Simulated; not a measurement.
# KRu4O7, a composed functional: a self-consistent calculation at fixed positions

Program: an electronic-structure code (development build), plane waves with its own PAW datasets. The cell is a crystal's, with a point defect. It was generated, and needn't be a real material.

## Input

Lengths are in Å, energies in eV and positions fractional. Keys for the starting density, mixing and convergence are left out.

```yaml
crystal:
  lattice:
    - [-0.026067, -0.000144, 3.144879]
    - [4.94836, -4.954926, 1.531597]
    - [5.055443, 5.035943, -1.613735]
  atoms:
    - { symbol: K, position: [0.549884, 0.003948, 0.994194] }
    - { symbol: Ru, position: [0.141671, 0.191095, 0.509748] }
    - { symbol: Ru, position: [0.344526, 0.476963, 0.186799] }
    - { symbol: Ru, position: [0.841588, 0.815903, 0.472935] }
    - { symbol: Ru, position: [0.639459, 0.524535, 0.825907] }
    - { symbol: O, position: [0.149883, 0.656936, 0.950196] }
    - { symbol: O, position: [0.800968, 0.047442, 0.652655] }
    - { symbol: O, position: [0.870646, 0.349288, 0.037688] }
    - { symbol: O, position: [0.159533, 0.385673, 0.709788] }
    - { symbol: O, position: [0.562883, 0.292542, 0.386268] }
    - { symbol: O, position: [0.845755, 0.612801, 0.309648] }
    - { symbol: O, position: [0.464816, 0.716696, 0.60769] }
kpoints:
  mp_grid: { grid: [6, 3, 3], shift: [0.5, 0.0, 0.0] }
magnetization:
  spin_polarized: false
scf:
  occupations: { method: fermi_dirac, width: 0.0182 }
  lower_state_search: "off"
hamiltonian:
  pseudopotentials: { kind: paw }
  xc: { exchange: r2scan, correlation: pbe }
basis:
  ecutwfc: 500
```

## Result

- Free energy: -29077.1090 eV per cell, -2423.0924 eV per atom (its zero depends on the PAW datasets)
- Energy extrapolated to zero smearing: -29077.1044 eV per cell
- Valence electrons: 115
- k-points at the start of the run: 27
- Spin: not polarised

Electrons near each atom are the smooth valence density's integral over a sphere (radii in Å: K 1.40, Ru 1.40, O 0.95). The spheres may overlap, only waves up to 11 Å⁻¹ are summed, and the values aren't ionic charges.

| Atom | Electrons |
|---|---|
| K 1 | 7.83 |
| Ru 2 | 15.51 |
| Ru 3 | 15.51 |
| Ru 4 | 15.53 |
| Ru 5 | 15.55 |
| O 6 | 5.72 |
| O 7 | 5.67 |
| O 8 | 5.74 |
| O 9 | 5.72 |
| O 10 | 5.82 |
| O 11 | 5.78 |
| O 12 | 5.71 |

Long-wave Fourier components of the smooth valence density, as its integral over the cell times exp(-iG·r), in electrons:

| h k l | d, Å | Re | Im |
|---|---|---|---|
| 0 0 1 | 7.126 | -13.1 | 3.48 |
| 0 1 0 | 7.011 | -21.9 | -1.83 |
| 0 1 1 | 5.001 | -20.0 | 5.11 |
| 0 1 -1 | 4.995 | -16.3 | -3.63 |
| 0 0 2 | 3.563 | 13.5 | 0.92 |
| 0 2 0 | 3.506 | 4.44 | -1.88 |
| 0 1 2 | 3.178 | 18.0 | -4.54 |
| 0 1 -2 | 3.175 | 30.9 | 5.43 |
| 0 2 1 | 3.147 | 32.9 | 4.11 |
| 0 2 -1 | 3.144 | 21.9 | -2.46 |
| 1 0 -1 | 3.014 | -6.27 | -2.34 |
| 1 0 0 | 3.000 | -1.42 | 6.06 |
| 1 1 -1 | 2.999 | -5.26 | -2.70 |
| 1 1 0 | 2.986 | -4.64 | 4.81 |

This state isn't known to be the ground state.
